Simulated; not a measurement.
# Fe2Cl2O2, LDA +U: a self-consistent calculation at fixed positions

Program: an electronic-structure code (development build), plane waves with its own PAW datasets. The cell is strained, with displaced atoms. It was generated, and needn't be a real material.

## Input

Lengths are in Å, energies in eV and positions fractional. Keys for the starting density, mixing and convergence are left out.

```yaml
crystal:
  lattice:
    - [3.851385, -0.016392, -0.119901]
    - [-0.03344, 7.696478, -0.237163]
    - [-0.105512, -0.102306, 3.383539]
  atoms:
    - { symbol: Fe, position: [0.974278, 0.112986, 0.508329], spin: -1.64 }
    - { symbol: Fe, position: [0.51795, 0.880954, 0.996341], spin: 1.64 }
    - { symbol: Cl, position: [0.039098, 0.295431, 0.06319] }
    - { symbol: Cl, position: [0.506361, 0.700414, 0.470475] }
    - { symbol: O, position: [0.018868, 0.893146, 0.972331] }
    - { symbol: O, position: [0.516219, 0.096127, 0.485715] }
kpoints:
  mp_grid: { grid: [5, 3, 5], shift: [0.5, 0.0, 0.0] }
magnetization:
  spin_polarized: true
scf:
  occupations: { method: fermi_dirac }
  lower_state_search: "off"
hamiltonian:
  pseudopotentials: { kind: paw }
  xc: lda
  hubbard:
    projectors: all-electron-ortho-atomic
    sites:
      - { species: Fe, l: d, u_eff: 1.31 }
      - { species: Cl, l: p, u_eff: 0.0 }
    v: [{ species: [Fe, Cl], l: [d, p], v: 0.52, r_cut: 2.576 }]
basis:
  ecutwfc: 420
```

## Result

- Free energy: -12036.2488 eV per cell, -2006.0415 eV per atom (its zero depends on the PAW datasets)
- Valence electrons: 58
- Spin: collinear
- Total spin moment of the cell: about -0.1 μB

Electrons near each atom are the smooth valence density's integral over a sphere (radii in Å: Fe 1.40, Cl 1.28, O 0.95). The spheres may overlap, only waves up to 11 Å⁻¹ are summed, and the values aren't ionic charges. The spin moments are the program's own, from other spheres that don't overlap.

| Atom | Electrons | Spin moment, μB |
|---|---|---|
| Fe 1 | 16.07 | -2.92 |
| Fe 2 | 15.95 | 3.02 |
| Cl 3 | 6.29 | -0.17 |
| Cl 4 | 6.29 | 0.17 |
| O 5 | 5.57 | 0.07 |
| O 6 | 5.61 | -0.13 |

Long-wave Fourier components of the smooth valence density, as its integral over the cell times exp(-iG·r), in electrons:

| h k l | d, Å | Re | Im |
|---|---|---|---|
| 0 1 0 | 7.685 | 27.8 | 0.69 |
| 1 0 0 | 3.846 | -0.21 | 2.48 |
| 0 2 0 | 3.843 | -1.92 | 0.11 |
| 1 -1 0 | 3.455 | 0.30 | 20.6 |
| 1 1 0 | 3.423 | 0.07 | -15.2 |
| 0 0 1 | 3.374 | -0.28 | -1.03 |
| 0 1 -1 | 3.162 | 0.90 | 12.4 |
| 0 1 1 | 3.022 | -1.54 | 15.3 |
| 1 -2 0 | 2.734 | -1.59 | 10.8 |
| 1 2 0 | 2.703 | 2.06 | -8.99 |
| 1 0 -1 | 2.619 | -7.18 | -2.93 |
| 0 2 -1 | 2.616 | -0.81 | 29.5 |
| 0 3 0 | 2.562 | -10.4 | -0.79 |
| 1 1 -1 | 2.510 | -11.3 | -2.34 |

This state isn't known to be the ground state.
